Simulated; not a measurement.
# Sc4Hg4, r2SCAN: a self-consistent calculation at fixed positions

Program: an electronic-structure code (development build), plane waves with its own PAW datasets. The cell is a crystal's, with a point defect. It was generated, and needn't be a real material.

## Input

Lengths are in Å, energies in eV and positions fractional. Keys for the starting density, mixing and convergence are left out.

```yaml
crystal:
  lattice:
    - [6.940886, 3.495107, 0.007994]
    - [-0.010701, 7.011615, -0.016277]
    - [0.008066, -0.008139, 3.489169]
  atoms:
    - { symbol: Sc, position: [0.267657, 0.10816, 0.513216] }
    - { symbol: Sc, position: [0.230518, 0.664856, 0.558367] }
    - { symbol: Sc, position: [0.755288, 0.356827, 0.550096] }
    - { symbol: Hg, position: [0.719266, 0.933193, 0.450971] }
    - { symbol: Hg, position: [0.947702, 0.037615, 0.987188] }
    - { symbol: Sc, position: [0.027001, 0.517744, 0.042244] }
    - { symbol: Hg, position: [0.539518, 0.224828, 0.927872] }
    - { symbol: Hg, position: [0.490204, 0.724948, 0.062445] }
kpoints:
  mp_grid: { grid: [3, 3, 5], shift: [0.5, 0.0, 0.0] }
magnetization:
  spin_polarized: false
scf:
  occupations: { method: cold, width: 0.1742 }
  lower_state_search: "off"
hamiltonian:
  pseudopotentials: { kind: paw }
  xc: r2scan
basis:
  ecutwfc: 500
```

## Result

- Free energy: -63873.1793 eV per cell, -7984.1474 eV per atom (its zero depends on the PAW datasets)
- Energy extrapolated to zero smearing: -63873.1773 eV per cell
- Valence electrons: 124
- k-points at the start of the run: 23
- Spin: not polarised

Electrons near each atom are the smooth valence density's integral over a sphere (radii in Å: Sc 1.40, Hg 1.40). The spheres may overlap, only waves up to 11 Å⁻¹ are summed, and the values aren't ionic charges.

| Atom | Electrons |
|---|---|
| Sc 1 | 9.41 |
| Sc 2 | 9.56 |
| Sc 3 | 9.65 |
| Hg 4 | 18.87 |
| Hg 5 | 18.89 |
| Sc 6 | 9.49 |
| Hg 7 | 18.95 |
| Hg 8 | 18.76 |

Long-wave Fourier components of the smooth valence density, as its integral over the cell times exp(-iG·r), in electrons:

| h k l | d, Å | Re | Im |
|---|---|---|---|
| 1 0 0 | 6.946 | -12.0 | 15.8 |
| 0 1 0 | 6.267 | 20.8 | -1.05 |
| 1 1 0 | 6.252 | 11.8 | 12.2 |
| 1 -1 0 | 3.869 | -5.14 | 16.3 |
| 2 1 0 | 3.859 | -6.78 | 5.10 |
| 1 2 0 | 3.506 | 14.9 | 9.09 |
| 0 0 1 | 3.489 | 12.7 | 1.14 |
| 2 0 0 | 3.473 | 10.2 | -3.72 |
| 0 2 0 | 3.134 | -1.53 | -11.3 |
| 2 2 0 | 3.126 | -7.77 | -10.2 |
| 1 0 1 | 3.124 | -0.41 | -0.88 |
| 1 0 -1 | 3.112 | -5.12 | -0.47 |
| 0 1 -1 | 3.057 | -15.3 | -2.06 |
| 1 1 -1 | 3.049 | 19.1 | -9.61 |

This state isn't known to be the ground state.
